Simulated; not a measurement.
# TmIn3, HSE06: a self-consistent calculation at fixed positions

Program: an electronic-structure code (development build), plane waves with its own PAW datasets. The cell matches entry 1538914 of the Crystallography Open Database, at 1.007 times its volume per atom.

## Input

Lengths are in Å, energies in eV and positions fractional. Keys for the starting density, mixing and convergence are left out.

```yaml
crystal:
  lattice:
    - [4.465441, 0.0, 0.0]
    - [0.0, 4.465441, 0.0]
    - [0.0, 0.0, 4.465441]
  atoms:
    - { symbol: Tm, position: [0.0, 0.0, 0.0], spin: 2.0 }
    - { symbol: In, position: [0.0, 0.5, 0.5], spin: 0.0 }
    - { symbol: In, position: [0.5, 0.0, 0.5], spin: 0.0 }
    - { symbol: In, position: [0.5, 0.5, 0.0], spin: 0.0 }
kpoints:
  mp_grid: { grid: [2, 2, 2], shift: [0, 0, 0] }
magnetization:
  spin_polarized: true
scf:
  occupations: { method: fermi_dirac }
hamiltonian:
  pseudopotentials: { kind: paw }
  xc: hse06
basis:
  ecutwfc: 420
```

## Result

The hybrid ran on the mesh above. Its free energy and density were then corrected to a 4×4×4 mesh, by adding the change that a PBE run showed between the two meshes.

- Free energy: -29717.5250 eV per cell, -7429.3812 eV per atom (its zero depends on the PAW datasets)
- Valence electrons: 62
- Spin: collinear
- Total spin moment of the cell: about 1.9 μB

Electrons near each atom are the smooth valence density's integral over a sphere (radii in Å: Tm 1.40, In 1.40). The spheres may overlap, only waves up to 11 Å⁻¹ are summed, and the values aren't ionic charges. The spin moments are the program's own, from other spheres that don't overlap.

| Atom | Electrons | Spin moment, μB |
|---|---|---|
| Tm 1 | 20.79 | 2.07 |
| In 2 | 11.62 | 0.01 |
| In 3 | 11.61 | 0.04 |
| In 4 | 11.62 | 0.01 |

Long-wave Fourier components of the smooth valence density, as its integral over the cell times exp(-iG·r), in electrons:

| h k l | d, Å | Re | Im |
|---|---|---|---|
| 0 0 1 | 4.465 | 8.89 | 0.00 |
| 0 1 0 | 4.465 | 8.86 | 0.00 |
| 1 0 0 | 4.465 | 8.89 | 0.00 |
| 0 1 1 | 3.158 | 8.02 | 0.00 |
| 0 1 -1 | 3.158 | 8.02 | 0.00 |
| 1 0 1 | 3.158 | 8.02 | 0.00 |
| 1 0 -1 | 3.158 | 8.01 | 0.00 |
| 1 1 0 | 3.158 | 8.02 | 0.00 |
| 1 -1 0 | 3.158 | 8.02 | 0.00 |
| 1 1 1 | 2.578 | 33.6 | 0.00 |
| 1 1 -1 | 2.578 | 33.6 | 0.00 |
| 1 -1 1 | 2.578 | 33.6 | 0.00 |
| 1 -1 -1 | 2.578 | 33.6 | 0.00 |
| 0 0 2 | 2.233 | 29.0 | 0.00 |

This state isn't known to be the ground state. A hybrid can settle in a wrong state on a partly filled d or f shell, so these values are doubtful.
